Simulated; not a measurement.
# Mo2C3Er2N2Pd4, PBE: a self-consistent calculation at fixed positions

Program: an electronic-structure code (development build), plane waves with its own PAW datasets. The cell is a stack of two films. It was generated, and needn't be a real material.

## Input

Lengths are in Å, energies in eV and positions fractional. Keys for the starting density, mixing and convergence are left out.

```yaml
crystal:
  lattice:
    - [3.121955, 0.003674, -0.037187]
    - [0.006307, 5.337836, -0.077935]
    - [-0.133969, -0.163556, 11.070431]
  atoms:
    - { symbol: Mo, position: [0.749386, 0.821881, 0.240392] }
    - { symbol: Mo, position: [0.200036, 0.616936, 0.462702] }
    - { symbol: C, position: [0.708853, 0.039601, 0.058626] }
    - { symbol: Er, position: [0.689548, 0.125089, 0.508314] }
    - { symbol: Er, position: [0.193685, 0.274162, 0.201594] }
    - { symbol: C, position: [0.184101, 0.969811, 0.347181] }
    - { symbol: C, position: [0.733958, 0.481211, 0.360557] }
    - { symbol: "N", position: [0.485533, 0.889162, 0.649441] }
    - { symbol: "N", position: [0.997569, 0.387368, 0.823104] }
    - { symbol: Pd, position: [0.471966, 0.203003, 0.722836] }
    - { symbol: Pd, position: [0.986306, 0.029681, 0.892878] }
    - { symbol: Pd, position: [0.469605, 0.504378, 0.912107] }
    - { symbol: Pd, position: [0.96093, 0.713876, 0.735179] }
kpoints:
  mp_grid: { grid: [6, 4, 2], shift: [0.0, 0.0, 0.0] }
magnetization:
  spin_polarized: false
scf:
  occupations: { method: fermi_dirac }
  lower_state_search: "off"
hamiltonian:
  pseudopotentials: { kind: paw }
  xc: pbe
basis:
  ecutwfc: 420
```

## Result

- Free energy: -63487.3573 eV per cell, -4883.6429 eV per atom (its zero depends on the PAW datasets)
- Energy extrapolated to zero smearing: -63486.8114 eV per cell
- Valence electrons: 166
- k-points at the start of the run: 28
- Spin: not polarised

Electrons near each atom are the smooth valence density's integral over a sphere (radii in Å: Mo 1.40, C 1.06, Er 1.40, N 1.02, Pd 1.40). The spheres may overlap, only waves up to 11 Å⁻¹ are summed, and the values aren't ionic charges.

| Atom | Electrons |
|---|---|
| Mo 1 | 12.88 |
| Mo 2 | 12.83 |
| C 3 | 3.44 |
| Er 4 | 20.43 |
| Er 5 | 20.25 |
| C 6 | 3.91 |
| C 7 | 3.88 |
| N 8 | 5.01 |
| N 9 | 5.09 |
| Pd 10 | 17.99 |
| Pd 11 | 17.58 |
| Pd 12 | 17.66 |
| Pd 13 | 17.73 |

Long-wave Fourier components of the smooth valence density, as its integral over the cell times exp(-iG·r), in electrons:

| h k l | d, Å | Re | Im |
|---|---|---|---|
| 0 0 1 | 11.065 | -4.96 | 19.6 |
| 0 0 2 | 5.532 | -20.7 | 15.7 |
| 0 1 0 | 5.336 | 11.2 | -16.9 |
| 0 1 -1 | 4.862 | -3.51 | -4.53 |
| 0 1 1 | 4.752 | -11.3 | -2.13 |
| 0 1 -2 | 3.898 | 10.6 | 8.64 |
| 0 1 2 | 3.786 | -6.51 | -12.5 |
| 0 0 3 | 3.688 | -28.0 | 12.4 |
| 1 0 0 | 3.121 | 2.10 | 2.13 |
| 0 1 -3 | 3.076 | -10.0 | 13.7 |
| 1 0 -1 | 3.023 | 14.4 | -4.38 |
| 0 1 3 | 2.993 | 6.39 | 24.4 |
| 1 0 1 | 2.985 | 0.31 | -13.7 |
| 0 0 4 | 2.766 | 24.5 | 36.1 |

This state isn't known to be the ground state.
